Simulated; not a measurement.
# Rb4C4N4S4, r2SCAN: a self-consistent calculation at fixed positions

Program: an electronic-structure code (development build), plane waves with its own PAW datasets. The cell is a known structure type with other elements put in, then strained and with its atoms displaced. It was generated, and needn't be a real material.

## Input

Lengths are in Å, energies in eV and positions fractional. Keys for the starting density, mixing and convergence are left out.

```yaml
crystal:
  lattice:
    - [7.984916, -0.006275, -0.029675]
    - [-0.004981, 6.279306, -0.03239]
    - [-0.030991, -0.04262, 8.263092]
  atoms:
    - { symbol: Rb, position: [0.170625, 0.237781, 0.104371] }
    - { symbol: Rb, position: [0.330227, 0.738642, 0.60763] }
    - { symbol: Rb, position: [0.662532, 0.251737, 0.382721] }
    - { symbol: Rb, position: [0.82606, 0.752825, 0.891799] }
    - { symbol: C, position: [0.169727, 0.247771, 0.562402] }
    - { symbol: C, position: [0.32545, 0.745514, 0.060592] }
    - { symbol: C, position: [0.676038, 0.25524, 0.937319] }
    - { symbol: C, position: [0.836106, 0.751246, 0.440181] }
    - { symbol: "N", position: [0.281527, 0.256877, 0.465058] }
    - { symbol: "N", position: [0.212676, 0.756161, 0.975774] }
    - { symbol: "N", position: [0.785161, 0.243806, 0.033947] }
    - { symbol: "N", position: [0.722543, 0.757347, 0.531108] }
    - { symbol: S, position: [0.019534, 0.249187, 0.68266] }
    - { symbol: S, position: [0.480727, 0.754064, 0.182631] }
    - { symbol: S, position: [0.517906, 0.251603, 0.808894] }
    - { symbol: S, position: [0.975918, 0.744153, 0.302732] }
kpoints:
  mp_grid: { grid: [3, 3, 2], shift: [0.5, 0.0, 0.0] }
magnetization:
  spin_polarized: false
scf:
  occupations: { method: methfessel_paxton, width: 0.1243 }
  lower_state_search: "off"
hamiltonian:
  pseudopotentials: { kind: paw }
  xc: r2scan
total_charge: -1
basis:
  ecutwfc: 500
```

## Result

- Free energy: -19282.9690 eV per cell, -1205.1856 eV per atom (its zero depends on the PAW datasets)
- Energy extrapolated to zero smearing: -19282.9652 eV per cell
- Valence electrons: 97
- k-points at the start of the run: 10
- Spin: not polarised

Electrons near each atom are the smooth valence density's integral over a sphere (radii in Å: Rb 1.40, C 1.06, N 1.02, S 1.32). The spheres may overlap, only waves up to 11 Å⁻¹ are summed, and the values aren't ionic charges.

| Atom | Electrons |
|---|---|
| Rb 1 | 7.45 |
| Rb 2 | 7.45 |
| Rb 3 | 7.45 |
| Rb 4 | 7.45 |
| C 5 | 4.88 |
| C 6 | 5.09 |
| C 7 | 4.85 |
| C 8 | 4.91 |
| N 9 | 5.25 |
| N 10 | 5.42 |
| N 11 | 5.31 |
| N 12 | 5.31 |
| S 13 | 5.82 |
| S 14 | 5.77 |
| S 15 | 5.66 |
| S 16 | 5.75 |

Long-wave Fourier components of the smooth valence density, as its integral over the cell times exp(-iG·r), in electrons:

| h k l | d, Å | Re | Im |
|---|---|---|---|
| 0 0 1 | 8.263 | 0.60 | -0.59 |
| 1 0 0 | 7.985 | 0.19 | -0.01 |
| 0 1 0 | 6.279 | 0.26 | -0.04 |
| 1 0 -1 | 5.763 | 0.92 | 0.22 |
| 1 0 1 | 5.720 | 1.02 | 0.29 |
| 0 1 -1 | 5.024 | -0.59 | 0.69 |
| 0 1 1 | 4.975 | 2.71 | -0.05 |
| 1 -1 0 | 4.940 | 0.92 | -0.07 |
| 1 1 0 | 4.932 | 0.17 | 0.71 |
| 1 1 -1 | 4.259 | 10.8 | -0.95 |
| 1 -1 1 | 4.246 | -11.5 | 0.01 |
| 1 -1 -1 | 4.233 | -9.61 | -1.30 |
| 1 1 1 | 4.211 | 11.0 | -1.15 |
| 0 0 2 | 4.131 | 16.9 | -0.95 |

This state isn't known to be the ground state.
